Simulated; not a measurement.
# Sb4Cr2, a composed functional: a self-consistent calculation at fixed positions

Program: an electronic-structure code (development build), plane waves with its own PAW datasets. The cell is a known structure type with other elements put in, at an estimated volume. It was generated, and needn't be a real material.

## Input

Lengths are in Å, energies in eV and positions fractional. Keys for the starting density, mixing and convergence are left out.

```yaml
crystal:
  lattice:
    - [0.0, 3.424612, 0.0]
    - [4.635191, -1.712306, 0.0]
    - [-0.693625, 1.712306, -6.975204]
  atoms:
    - { symbol: Sb, position: [0.6017, 0.8029, 0.5995] }
    - { symbol: Sb, position: [0.3983, 0.1971, 0.4005] }
    - { symbol: Sb, position: [0.1437, 0.2586, 0.9712] }
    - { symbol: Sb, position: [0.8563, 0.7414, 0.0288] }
    - { symbol: Cr, position: [0.8426, 0.3894, 0.7042] }
    - { symbol: Cr, position: [0.1574, 0.6106, 0.2958] }
kpoints:
  mp_grid: { grid: [3, 2, 2], shift: [0, 0, 0] }
magnetization:
  spin_polarized: false
scf:
  occupations: { method: methfessel_paxton, width: 0.1549 }
hamiltonian:
  pseudopotentials: { kind: paw }
  xc:
    exchange: hjs_pbesol
    correlation: pbesol
    exx: { coeff: 0.301, omega: 0.253 }
basis:
  ecutwfc: 420
```

## Result

The hybrid ran on the mesh above. Its free energy and density were then corrected to a 6×4×3 mesh, by adding the change that a PBEsol run showed between the two meshes.

- Free energy: -32463.9739 eV per cell, -5410.6623 eV per atom (its zero depends on the PAW datasets)
- Valence electrons: 88
- k-points at the start of the run: 8
- Spin: not polarised

Electrons near each atom are the smooth valence density's integral over a sphere (radii in Å: Sb 1.40, Cr 1.40). The spheres may overlap, only waves up to 11 Å⁻¹ are summed, and the values aren't ionic charges.

| Atom | Electrons |
|---|---|
| Sb 1 | 13.26 |
| Sb 2 | 13.26 |
| Sb 3 | 13.50 |
| Sb 4 | 13.50 |
| Cr 5 | 13.61 |
| Cr 6 | 13.61 |

Long-wave Fourier components of the smooth valence density, as the integral over the cell of the density times exp(-iG·r), in electrons:

| h k l | d, Å | Re | Im |
|---|---|---|---|
| 0 0 1 | 6.975 | -2.71 | 0.00 |
| 0 1 0 | 4.612 | -11.6 | 0.00 |
| 0 1 -1 | 4.035 | -7.61 | 0.00 |
| 0 1 1 | 3.683 | 3.42 | 0.00 |
| 0 0 2 | 3.488 | 7.40 | 0.00 |
| 1 0 0 | 3.153 | 7.38 | 0.00 |
| 1 -1 1 | 3.153 | 7.39 | 0.00 |
| 1 0 1 | 3.105 | 0.74 | 0.00 |
| 1 -1 0 | 3.105 | 0.74 | 0.00 |
| 0 1 -2 | 2.925 | -2.47 | 0.00 |
| 1 0 -1 | 2.686 | 34.9 | 0.00 |
| 1 -1 2 | 2.686 | 34.9 | 0.00 |
| 0 1 2 | 2.658 | 25.9 | 0.00 |
| 1 0 2 | 2.600 | 18.1 | 0.00 |

This state isn't known to be the ground state. Spin polarisation was switched off, and a magnetic state may lie much lower.
